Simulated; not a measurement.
# S4Pb2, a composed functional: a self-consistent calculation at fixed positions

Program: an electronic-structure code (development build), plane waves with its own PAW datasets. The cell is a known structure type with other elements put in, at an estimated volume. It was generated, and needn't be a real material.

## Input

Lengths are in Å, energies in eV and positions fractional. Keys for the starting density, mixing and convergence are left out.

```yaml
crystal:
  lattice:
    - [4.05817, 0.0, 0.0]
    - [0.0, 4.05817, 0.0]
    - [0.0, 0.0, 8.27966]
  atoms:
    - { symbol: S, position: [0.0, 0.0, 0.0] }
    - { symbol: S, position: [0.5, 0.5, 0.0] }
    - { symbol: S, position: [0.5, 0.0, 0.63] }
    - { symbol: S, position: [0.0, 0.5, 0.37] }
    - { symbol: Pb, position: [0.5, 0.0, 0.27] }
    - { symbol: Pb, position: [0.0, 0.5, 0.73] }
kpoints:
  mp_grid: { grid: [5, 5, 2], shift: [0.5, 0.5, 0.0] }
magnetization:
  spin_polarized: false
scf:
  occupations: { method: fermi_dirac }
  lower_state_search: "off"
hamiltonian:
  pseudopotentials: { kind: paw }
  xc: { exchange: r2scan, correlation: pbe }
basis:
  ecutwfc: 500
```

## Result

- Free energy: -27461.4227 eV per cell, -4576.9038 eV per atom (its zero depends on the PAW datasets)
- Energy extrapolated to zero smearing: -27461.3426 eV per cell
- Valence electrons: 52
- k-points at the start of the run: 12
- Spin: not polarised

Electrons near each atom are the smooth valence density's integral over a sphere (radii in Å: S 1.32, Pb 1.40). The spheres may overlap, only waves up to 11 Å⁻¹ are summed, and the values aren't ionic charges.

| Atom | Electrons |
|---|---|
| S 1 | 5.05 |
| S 2 | 5.05 |
| S 3 | 5.18 |
| S 4 | 5.18 |
| Pb 5 | 11.76 |
| Pb 6 | 11.76 |

Long-wave Fourier components of the smooth valence density, as the integral over the cell of the density times exp(-iG·r), in electrons:

| h k l | d, Å | Re | Im |
|---|---|---|---|
| 0 0 1 | 8.280 | 0.13 | 0.00 |
| 0 0 2 | 4.140 | -11.5 | 0.00 |
| 0 1 1 | 3.644 | 0.00 | -12.4 |
| 0 1 -1 | 3.644 | 0.00 | 12.4 |
| 1 0 1 | 3.644 | 0.00 | 12.4 |
| 1 0 -1 | 3.644 | 0.00 | -12.4 |
| 0 1 2 | 2.898 | 0.00 | -1.34 |
| 0 1 -2 | 2.898 | 0.00 | 1.34 |
| 1 0 2 | 2.898 | 0.00 | 1.34 |
| 1 0 -2 | 2.898 | 0.00 | -1.34 |
| 1 1 0 | 2.870 | -14.2 | 0.00 |
| 1 -1 0 | 2.870 | -14.2 | 0.00 |
| 0 0 3 | 2.760 | 12.5 | 0.00 |
| 1 1 1 | 2.711 | 8.86 | 0.00 |

This state isn't known to be the ground state.
